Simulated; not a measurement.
# B3P2Y2, a composed functional: a self-consistent calculation at fixed positions

Program: an electronic-structure code (development build), plane waves with its own PAW datasets. The cell is a known structure type with other elements put in, at an estimated volume. It was generated, and needn't be a real material.

## Input

Lengths are in Å, energies in eV and positions fractional. Keys for the starting density, mixing and convergence are left out.

```yaml
crystal:
  lattice:
    - [3.675029, 0.0, 0.0]
    - [1.837515, -7.428308, 0.0]
    - [0.0, 0.0, -3.918952]
  atoms:
    - { symbol: B, position: [0.0, 0.0, 0.0] }
    - { symbol: P, position: [0.1048, 0.7904, 0.0] }
    - { symbol: P, position: [0.8952, 0.2096, 0.0] }
    - { symbol: B, position: [0.2175, 0.565, 0.0] }
    - { symbol: B, position: [0.7825, 0.435, 0.0] }
    - { symbol: "Y", position: [0.36452, 0.27096, 0.5] }
    - { symbol: "Y", position: [0.63548, 0.72904, 0.5] }
kpoints:
  mp_grid: { grid: [5, 3, 5], shift: [0.5, 0.5, 0.5] }
magnetization:
  spin_polarized: false
scf:
  occupations: { method: fermi_dirac }
  lower_state_search: "off"
hamiltonian:
  pseudopotentials: { kind: paw }
  xc: { exchange: { rpbe: 0.6, b88: 0.4 }, correlation: vwn5 }
basis:
  ecutwfc: 420
```

## Result

- Free energy: -9833.4942 eV per cell, -1404.7849 eV per atom (its zero depends on the PAW datasets)
- Energy extrapolated to zero smearing: -9833.4668 eV per cell
- Valence electrons: 41
- k-points at the start of the run: 24
- Spin: not polarised

Electrons near each atom are the smooth valence density's integral over a sphere (radii in Å: B 1.15, P 1.39, Y 1.40). The spheres may overlap, only waves up to 11 Å⁻¹ are summed, and the values aren't ionic charges.

| Atom | Electrons |
|---|---|
| B 1 | 3.82 |
| P 2 | 5.94 |
| P 3 | 5.94 |
| B 4 | 3.08 |
| B 5 | 3.08 |
| Y 6 | 9.03 |
| Y 7 | 9.03 |

Long-wave Fourier components of the smooth valence density, as its integral over the cell times exp(-iG·r), in electrons:

| h k l | d, Å | Re | Im |
|---|---|---|---|
| 0 1 0 | 7.428 | -2.62 | 0.00 |
| 0 0 1 | 3.919 | -2.14 | 0.00 |
| 0 2 0 | 3.714 | -12.7 | 0.00 |
| 1 0 0 | 3.567 | -1.71 | 0.00 |
| 1 1 0 | 3.567 | -1.71 | 0.00 |
| 0 1 1 | 3.466 | 1.55 | 0.00 |
| 0 1 -1 | 3.466 | 1.55 | 0.00 |
| 1 -1 0 | 2.951 | 7.08 | 0.00 |
| 1 2 0 | 2.951 | 7.08 | 0.00 |
| 0 2 1 | 2.696 | 9.25 | 0.00 |
| 0 2 -1 | 2.696 | 9.25 | 0.00 |
| 1 0 1 | 2.638 | 9.72 | 0.00 |
| 1 0 -1 | 2.638 | 9.72 | 0.00 |
| 1 1 1 | 2.638 | 9.73 | 0.00 |

This state isn't known to be the ground state.
